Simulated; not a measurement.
# Os2O4, r2SCAN +U: a self-consistent calculation at fixed positions

Program: an electronic-structure code (development build), plane waves with its own PAW datasets. The cell is a known structure type with other elements put in, at an estimated volume. It was generated, and needn't be a real material.

## Input

Lengths are in Å, energies in eV and positions fractional. Keys for the starting density, mixing and convergence are left out.

```yaml
crystal:
  lattice:
    - [4.61038752, 0.0, 0.0]
    - [0.0, 4.61038752, 0.0]
    - [0.0, 0.0, 3.03064596]
  symmetry: { detect: false, time_reversal: true }
  atoms:
    - { symbol: Os, position: [0.0, 0.0, 0.0], spin: 4.0 }
    - { symbol: Os, position: [0.5, 0.5, 0.5], spin: 4.0 }
    - { symbol: O, position: [0.304, 0.304, 0.0] }
    - { symbol: O, position: [0.696, 0.696, 0.0] }
    - { symbol: O, position: [0.804, 0.196, 0.5] }
    - { symbol: O, position: [0.196, 0.804, 0.5] }
kpoints:
  mp_grid: { grid: [4, 4, 6], shift: [0.0, 0.0, 0.0] }
magnetization:
  spin_polarized: true
scf:
  occupations: { method: fermi_dirac, width: 0.0951 }
hamiltonian:
  pseudopotentials: { kind: paw }
  xc: r2scan
  hubbard:
    projectors: all-electron-ortho-atomic
    sites: [{ species: Os, l: d, u_eff: 1.02 }]
basis:
  ecutwfc: 500
```

## Result

- Free energy: -25063.5035 eV per cell, -4177.2506 eV per atom (its zero depends on the PAW datasets)
- Energy extrapolated to zero smearing: -25063.4863 eV per cell
- Valence electrons: 56
- k-points at the start of the run: 52
- Spin: collinear
- Total spin moment of the cell: about 0.0 μB

Electrons near each atom are the smooth valence density's integral over a sphere (radii in Å: Os 1.40, O 0.95). The spheres may overlap, only waves up to 11 Å⁻¹ are summed, and the values aren't ionic charges. The spin moments are the program's own, from other spheres that don't overlap.

| Atom | Electrons | Spin moment, μB |
|---|---|---|
| Os 1 | 15.45 | -0.81 |
| Os 2 | 15.45 | 0.81 |
| O 3 | 5.85 | 0.03 |
| O 4 | 5.85 | 0.03 |
| O 5 | 5.85 | -0.03 |
| O 6 | 5.85 | -0.03 |

Long-wave Fourier components of the smooth valence density, as its integral over the cell times exp(-iG·r), in electrons:

| h k l | d, Å | Re | Im |
|---|---|---|---|
| 1 1 0 | 3.260 | 21.3 | 0.00 |
| 1 -1 0 | 3.260 | 21.3 | 0.00 |
| 0 1 1 | 2.533 | 9.61 | 0.00 |
| 0 1 -1 | 2.533 | 9.61 | 0.00 |
| 1 0 1 | 2.533 | 9.61 | 0.00 |
| 1 0 -1 | 2.533 | 9.61 | 0.00 |
| 0 2 0 | 2.305 | 2.00 | 0.00 |
| 2 0 0 | 2.305 | 2.00 | 0.00 |
| 1 1 1 | 2.220 | -12.1 | 0.00 |
| 1 1 -1 | 2.220 | -12.1 | 0.00 |
| 1 -1 1 | 2.220 | 12.1 | 0.00 |
| 1 -1 -1 | 2.220 | 12.1 | 0.00 |
| 1 2 0 | 2.062 | 7.65 | 0.00 |
| 1 -2 0 | 2.062 | -7.65 | 0.00 |

This state isn't known to be the ground state.
